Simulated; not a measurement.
# PtF6Mn, r2SCAN with spin-orbit coupling: a self-consistent calculation at fixed positions

Program: an electronic-structure code (development build), plane waves with its own PAW datasets. The cell is a known structure type with other elements put in, at an estimated volume. It was generated, and needn't be a real material.

## Input

Lengths are in Å, energies in eV and positions fractional. Keys for the starting density, mixing and convergence are left out.

```yaml
crystal:
  lattice:
    - [2.460313, 4.261381, 0.0]
    - [-2.460313, 4.261381, 0.0]
    - [0.0, -2.84092, 4.551747]
  atoms:
    - { symbol: Pt, position: [0.0, 0.0, 0.0] }
    - { symbol: F, position: [0.234, 0.644, 0.745] }
    - { symbol: F, position: [0.867, 0.234, 0.745] }
    - { symbol: F, position: [0.644, 0.867, 0.745] }
    - { symbol: F, position: [0.766, 0.356, 0.255] }
    - { symbol: F, position: [0.133, 0.766, 0.255] }
    - { symbol: F, position: [0.356, 0.133, 0.255] }
    - { symbol: Mn, position: [0.5, 0.5, 0.5], spin: 4.5, spin_axis: [0.0, -0.52947, 0.84833] }
kpoints:
  mp_grid: { grid: [5, 5, 4], shift: [0.5, 0.5, 0.0] }
magnetization:
  noncollinear: true
  spin_orbit: true
scf:
  occupations: { method: fermi_dirac }
hamiltonian:
  pseudopotentials: { kind: paw_fr }
  xc: r2scan
basis:
  ecutwfc: 500
```

## Result

- Free energy: -21271.4397 eV per cell, -2658.9300 eV per atom (its zero depends on the PAW datasets)
- Energy extrapolated to zero smearing: -21271.4394 eV per cell
- Valence electrons: 75
- k-points at the start of the run: 51
- Spin: spinor wavefunctions
- Total spin moment of the cell: about (0.0, -2.6, 4.2) μB

Electrons near each atom are the smooth valence density's integral over a sphere (radii in Å: Pt 1.40, F 0.96, Mn 1.40). The spheres may overlap, only waves up to 11 Å⁻¹ are summed, and the values aren't ionic charges. The spin moments are the program's own, under a smooth weight round each atom that overlaps its neighbours', so an atom can show some of a neighbour's spin and they needn't add up to the total.

| Atom | Electrons | Spin moment (x, y, z), μB |
|---|---|---|
| Pt 1 | 18.26 | -0.01, -0.12, 0.19 |
| F 2 | 6.85 | 0.00, -0.14, 0.24 |
| F 3 | 6.85 | 0.00, -0.15, 0.23 |
| F 4 | 6.85 | 0.00, -0.15, 0.23 |
| F 5 | 6.85 | 0.00, -0.14, 0.24 |
| F 6 | 6.85 | 0.00, -0.15, 0.23 |
| F 7 | 6.85 | 0.00, -0.15, 0.23 |
| Mn 8 | 15.08 | 0.00, -2.19, 3.50 |

Long-wave Fourier components of the smooth valence density, as its integral over the cell times exp(-iG·r), in electrons:

| h k l | d, Å | Re | Im |
|---|---|---|---|
| 0 0 1 | 4.552 | 0.35 | 0.00 |
| 0 1 0 | 4.068 | 3.13 | 0.00 |
| 1 0 0 | 4.068 | 3.13 | 0.00 |
| 1 1 -1 | 4.068 | 3.13 | 0.00 |
| 0 1 -1 | 3.615 | 29.6 | 0.00 |
| 1 0 -1 | 3.615 | 29.6 | 0.00 |
| 1 1 0 | 3.615 | 29.6 | 0.00 |
| 0 1 1 | 2.664 | 13.6 | 0.00 |
| 1 0 1 | 2.664 | 13.6 | 0.00 |
| 1 1 -2 | 2.664 | 13.6 | 0.00 |
| 1 -1 0 | 2.460 | 4.75 | 0.00 |
| 1 2 -1 | 2.460 | 4.75 | 0.00 |
| 2 1 -1 | 2.460 | 4.75 | 0.00 |
| 0 1 -2 | 2.299 | -2.33 | 0.00 |

This state isn't known to be the ground state.
